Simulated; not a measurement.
# Cu2Ce2Sn2, a composed functional: a self-consistent calculation at fixed positions

Program: an electronic-structure code (development build), plane waves with its own PAW datasets. The cell matches entry 1528232 of the Crystallography Open Database, at 0.999 times its volume per atom.

## Input

Lengths are in Å, energies in eV and positions fractional. Keys for the starting density, mixing and convergence are left out.

```yaml
crystal:
  lattice:
    - [2.290894, 3.96794, 0.0]
    - [-2.290894, 3.96794, 0.0]
    - [0.0, 0.0, 7.86292]
  atoms:
    - { symbol: Cu, position: [0.3333, 0.3334, 0.25] }
    - { symbol: Cu, position: [0.6666, 0.6667, 0.75] }
    - { symbol: Ce, position: [0.0, 0.0, 0.0] }
    - { symbol: Ce, position: [0.0, 0.0, 0.5] }
    - { symbol: Sn, position: [0.3333, 0.3334, 0.75] }
    - { symbol: Sn, position: [0.6666, 0.6667, 0.25] }
kpoints:
  mp_grid: { grid: [5, 5, 3], shift: [0.0, 0.0, 0.5] }
magnetization:
  spin_polarized: false
scf:
  occupations: { method: methfessel_paxton, width: 0.0105 }
  lower_state_search: "off"
hamiltonian:
  pseudopotentials: { kind: paw }
  xc: { exchange: pbe, correlation: pbe }
basis:
  ecutwfc: 420
```

## Result

- Free energy: -38452.6008 eV per cell, -6408.7668 eV per atom (its zero depends on the PAW datasets)
- Energy extrapolated to zero smearing: -38452.6007 eV per cell
- Valence electrons: 90
- k-points at the start of the run: 18
- Spin: not polarised

Electrons near each atom are the smooth valence density's integral over a sphere (radii in Å: Cu 1.40, Ce 1.40, Sn 1.40). The spheres may overlap, only waves up to 11 Å⁻¹ are summed, and the values aren't ionic charges.

| Atom | Electrons |
|---|---|
| Cu 1 | 18.47 |
| Cu 2 | 18.47 |
| Ce 3 | 9.25 |
| Ce 4 | 9.25 |
| Sn 5 | 12.50 |
| Sn 6 | 12.50 |

Long-wave Fourier components of the smooth valence density, as its integral over the cell times exp(-iG·r), in electrons:

| h k l | d, Å | Re | Im |
|---|---|---|---|
| 0 1 0 | 3.968 | -13.0 | 0.01 |
| 1 0 0 | 3.968 | -13.0 | -0.01 |
| 1 1 0 | 3.968 | -12.9 | 0.00 |
| 0 0 2 | 3.932 | -39.0 | 0.00 |
| 0 1 1 | 3.542 | -10.8 | 0.00 |
| 0 1 -1 | 3.542 | 10.8 | 0.00 |
| 1 0 1 | 3.542 | -10.8 | 0.00 |
| 1 0 -1 | 3.542 | 10.8 | 0.00 |
| 1 1 1 | 3.542 | 10.8 | 0.00 |
| 1 1 -1 | 3.542 | -10.8 | 0.00 |
| 0 1 2 | 2.793 | 29.6 | -0.01 |
| 0 1 -2 | 2.793 | 29.6 | -0.01 |
| 1 0 2 | 2.793 | 29.6 | 0.01 |
| 1 0 -2 | 2.793 | 29.6 | 0.01 |

This state isn't known to be the ground state.
